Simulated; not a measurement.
# Hf2Te2Ge2, a composed functional: a self-consistent calculation at fixed positions

Program: an electronic-structure code (development build), plane waves with its own PAW datasets. The cell is strained, with displaced atoms. It was generated, and needn't be a real material.

## Input

Lengths are in Å, energies in eV and positions fractional. Keys for the starting density, mixing and convergence are left out.

```yaml
crystal:
  lattice:
    - [4.044999, -0.019413, -0.00777]
    - [-0.019413, 3.836985, 0.000267]
    - [-0.017066, 0.000586, 8.240251]
  atoms:
    - { symbol: Hf, position: [0.958336, 0.47314, 0.248536] }
    - { symbol: Hf, position: [0.502343, 0.979688, 0.764035] }
    - { symbol: Te, position: [0.010123, 0.49369, 0.615057] }
    - { symbol: Te, position: [0.508875, 0.010377, 0.39064] }
    - { symbol: Ge, position: [0.999833, 0.99673, 0.989723] }
    - { symbol: Ge, position: [0.514452, 0.480763, 0.005349] }
kpoints:
  mp_grid: { grid: [5, 5, 3], shift: [0.5, 0.0, 0.5] }
magnetization:
  spin_polarized: false
scf:
  occupations: { method: fermi_dirac }
  lower_state_search: "off"
hamiltonian:
  pseudopotentials: { kind: paw }
  xc: { exchange: { rpbe: 0.16, b88: 0.84 }, correlation: vwn5 }
basis:
  ecutwfc: 420
```

## Result

- Free energy: -54477.0555 eV per cell, -9079.5093 eV per atom (its zero depends on the PAW datasets)
- Energy extrapolated to zero smearing: -54477.0461 eV per cell
- Valence electrons: 112
- k-points at the start of the run: 38
- Spin: not polarised

Electrons near each atom are the smooth valence density's integral over a sphere (radii in Å: Hf 1.40, Te 1.40, Ge 1.40). The spheres may overlap, only waves up to 11 Å⁻¹ are summed, and the values aren't ionic charges.

| Atom | Electrons |
|---|---|
| Hf 1 | 23.98 |
| Hf 2 | 24.00 |
| Te 3 | 14.35 |
| Te 4 | 14.36 |
| Ge 5 | 13.13 |
| Ge 6 | 13.14 |

Long-wave Fourier components of the smooth valence density, as its integral over the cell times exp(-iG·r), in electrons:

| h k l | d, Å | Re | Im |
|---|---|---|---|
| 0 0 1 | 8.240 | 6.33 | 0.72 |
| 0 0 2 | 4.120 | -14.5 | 3.78 |
| 1 0 0 | 4.045 | -0.67 | 6.56 |
| 0 1 0 | 3.837 | 0.20 | -3.10 |
| 1 0 -1 | 3.637 | -6.92 | 24.0 |
| 1 0 1 | 3.625 | 4.39 | -21.7 |
| 0 1 1 | 3.478 | -4.51 | 24.7 |
| 0 1 -1 | 3.478 | 7.16 | -24.8 |
| 1 0 -2 | 2.892 | 0.64 | 15.7 |
| 1 0 2 | 2.881 | -1.32 | -23.2 |
| 0 1 2 | 2.808 | 0.49 | 22.2 |
| 0 1 -2 | 2.808 | 1.08 | -23.0 |
| 1 -1 0 | 2.797 | -32.1 | -0.53 |
| 1 1 0 | 2.770 | -30.2 | -7.03 |

This state isn't known to be the ground state.
